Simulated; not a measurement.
# Tl2C2Se4, r2SCAN: a self-consistent calculation at fixed positions

Program: an electronic-structure code (development build), plane waves with its own PAW datasets. The cell is a known structure type with other elements put in, then strained and with its atoms displaced. It was generated, and needn't be a real material.

## Input

Lengths are in Å, energies in eV and positions fractional. Keys for the starting density, mixing and convergence are left out.

```yaml
crystal:
  lattice:
    - [0.008478, 0.033942, 6.084053]
    - [3.845551, -3.830447, 3.026049]
    - [3.862401, 3.855775, -3.015409]
  atoms:
    - { symbol: Tl, position: [0.298623, 0.994313, 0.01965] }
    - { symbol: Tl, position: [0.757286, 0.980834, 0.967016] }
    - { symbol: C, position: [0.760629, 0.502617, 0.527533] }
    - { symbol: C, position: [0.252406, 0.491544, 0.54346] }
    - { symbol: Se, position: [0.742992, 0.460748, 0.829193] }
    - { symbol: Se, position: [0.188836, 0.149031, 0.475893] }
    - { symbol: Se, position: [0.387247, 0.529853, 0.199288] }
    - { symbol: Se, position: [0.830504, 0.813372, 0.518794] }
kpoints:
  mp_grid: { grid: [4, 4, 4], shift: [0.0, 0.5, 0.0] }
magnetization:
  spin_polarized: false
scf:
  occupations: { method: fermi_dirac }
  lower_state_search: "off"
hamiltonian:
  pseudopotentials: { kind: paw }
  xc: r2scan
total_charge: 2
basis:
  ecutwfc: 500
```

## Result

- Free energy: -45341.3429 eV per cell, -5667.6679 eV per atom (its zero depends on the PAW datasets)
- Energy extrapolated to zero smearing: -45341.2900 eV per cell
- Valence electrons: 96
- k-points at the start of the run: 32
- Spin: not polarised

Electrons near each atom are the smooth valence density's integral over a sphere (radii in Å: Tl 1.40, C 1.06, Se 1.40). The spheres may overlap, only waves up to 11 Å⁻¹ are summed, and the values aren't ionic charges.

| Atom | Electrons |
|---|---|
| Tl 1 | 11.12 |
| Tl 2 | 11.12 |
| C 3 | 3.32 |
| C 4 | 3.02 |
| Se 5 | 14.75 |
| Se 6 | 14.62 |
| Se 7 | 14.63 |
| Se 8 | 14.70 |

Long-wave Fourier components of the smooth valence density, as its integral over the cell times exp(-iG·r), in electrons:

| h k l | d, Å | Re | Im |
|---|---|---|---|
| 0 0 1 | 5.472 | -2.47 | 0.82 |
| 0 1 0 | 5.437 | 0.61 | 2.29 |
| 1 0 0 | 4.804 | -1.63 | 4.37 |
| 1 1 0 | 4.782 | -3.54 | -6.72 |
| 1 0 -1 | 4.769 | 8.62 | -5.06 |
| 1 1 -1 | 4.753 | 6.48 | 4.55 |
| 0 1 -1 | 3.860 | -1.14 | -0.77 |
| 0 1 1 | 3.854 | 2.54 | -0.76 |
| 2 1 -1 | 3.042 | 20.1 | -10.9 |
| 1 0 1 | 3.022 | -34.8 | 11.4 |
| 1 1 1 | 3.015 | 24.0 | -8.40 |
| 1 -1 0 | 3.007 | 24.6 | -5.68 |
| 1 -1 -1 | 2.997 | -35.6 | 9.72 |
| 1 0 -2 | 2.996 | 26.9 | -5.51 |

This state isn't known to be the ground state.
